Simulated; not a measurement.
# Si4Ir4Tb2, PBE: a self-consistent calculation at fixed positions

Program: an electronic-structure code (development build), plane waves with its own PAW datasets. The cell matches entry 1538571 of the Crystallography Open Database, at 0.969 times its volume per atom.

## Input

Lengths are in Å, energies in eV and positions fractional. Keys for the starting density, mixing and convergence are left out.

```yaml
crystal:
  lattice:
    - [-3.99727485, 3.99727485, 9.83487922]
    - [1.99863743, -1.99863743, 4.91743961]
    - [1.99863743, 1.99863743, -4.91743961]
  atoms:
    - { symbol: Si, position: [0.186, 0.372, 0.0] }
    - { symbol: Si, position: [0.686, 0.372, 0.0] }
    - { symbol: Si, position: [0.314, 0.628, 0.0] }
    - { symbol: Si, position: [0.814, 0.628, 0.0] }
    - { symbol: Ir, position: [0.375, 0.25, 0.5], spin: 1.0 }
    - { symbol: Ir, position: [0.875, 0.25, 0.5], spin: -1.0 }
    - { symbol: Ir, position: [0.125, 0.75, 0.5], spin: 1.0 }
    - { symbol: Ir, position: [0.625, 0.75, 0.5], spin: -1.0 }
    - { symbol: Tb, position: [0.0, 0.0, 0.0], spin: 6.0 }
    - { symbol: Tb, position: [0.5, 0.0, 0.0], spin: -6.0 }
kpoints:
  mp_grid: { grid: [3, 5, 6], shift: [0.5, 0.5, 0.0] }
magnetization:
  spin_polarized: true
scf:
  occupations: { method: fermi_dirac }
hamiltonian:
  pseudopotentials: { kind: paw }
  xc: pbe
basis:
  ecutwfc: 420
```

## Result

- Free energy: -70182.0579 eV per cell, -7018.2058 eV per atom (its zero depends on the PAW datasets)
- Energy extrapolated to zero smearing: -70181.8665 eV per cell
- Valence electrons: 122
- k-points at the start of the run: 46
- Spin: collinear
- Total spin moment of the cell: about 0.0 μB

Electrons near each atom are the smooth valence density's integral over a sphere (radii in Å: Si 1.40, Ir 1.40, Tb 1.40). The spheres may overlap, only waves up to 11 Å⁻¹ are summed, and the values aren't ionic charges. The spin moments are the program's own, from other spheres that don't overlap.

| Atom | Electrons | Spin moment, μB |
|---|---|---|
| Si 1 | 4.33 | 0.00 |
| Si 2 | 4.33 | 0.00 |
| Si 3 | 4.33 | 0.00 |
| Si 4 | 4.33 | 0.00 |
| Ir 5 | 16.49 | -0.01 |
| Ir 6 | 16.49 | 0.01 |
| Ir 7 | 16.49 | 0.01 |
| Ir 8 | 16.49 | -0.01 |
| Tb 9 | 16.82 | 5.86 |
| Tb 10 | 16.82 | -5.86 |

Long-wave Fourier components of the smooth valence density, as its integral over the cell times exp(-iG·r), in electrons:

| h k l | d, Å | Re | Im |
|---|---|---|---|
| 2 1 -1 | 4.917 | -24.9 | 0.00 |
| 2 0 -1 | 3.703 | 21.8 | 0.00 |
| 0 1 0 | 3.703 | 21.8 | 0.00 |
| 0 1 -1 | 3.703 | 21.8 | 0.00 |
| 2 0 0 | 3.703 | 21.8 | 0.00 |
| 2 -1 0 | 2.826 | -12.0 | 0.00 |
| 0 0 1 | 2.826 | -12.0 | 0.00 |
| 2 2 -1 | 2.535 | 21.7 | 0.00 |
| 4 1 -2 | 2.535 | 21.7 | 0.00 |
| 2 2 -2 | 2.535 | 21.7 | 0.00 |
| 4 1 -1 | 2.535 | 21.7 | 0.00 |
| 4 2 -2 | 2.459 | 48.4 | 0.00 |
| 0 2 -1 | 2.450 | 50.5 | 0.00 |
| 2 1 -2 | 2.450 | 50.5 | 0.00 |

This state isn't known to be the ground state. An open f shell has many self-consistent states, and a run often ends in a higher one.
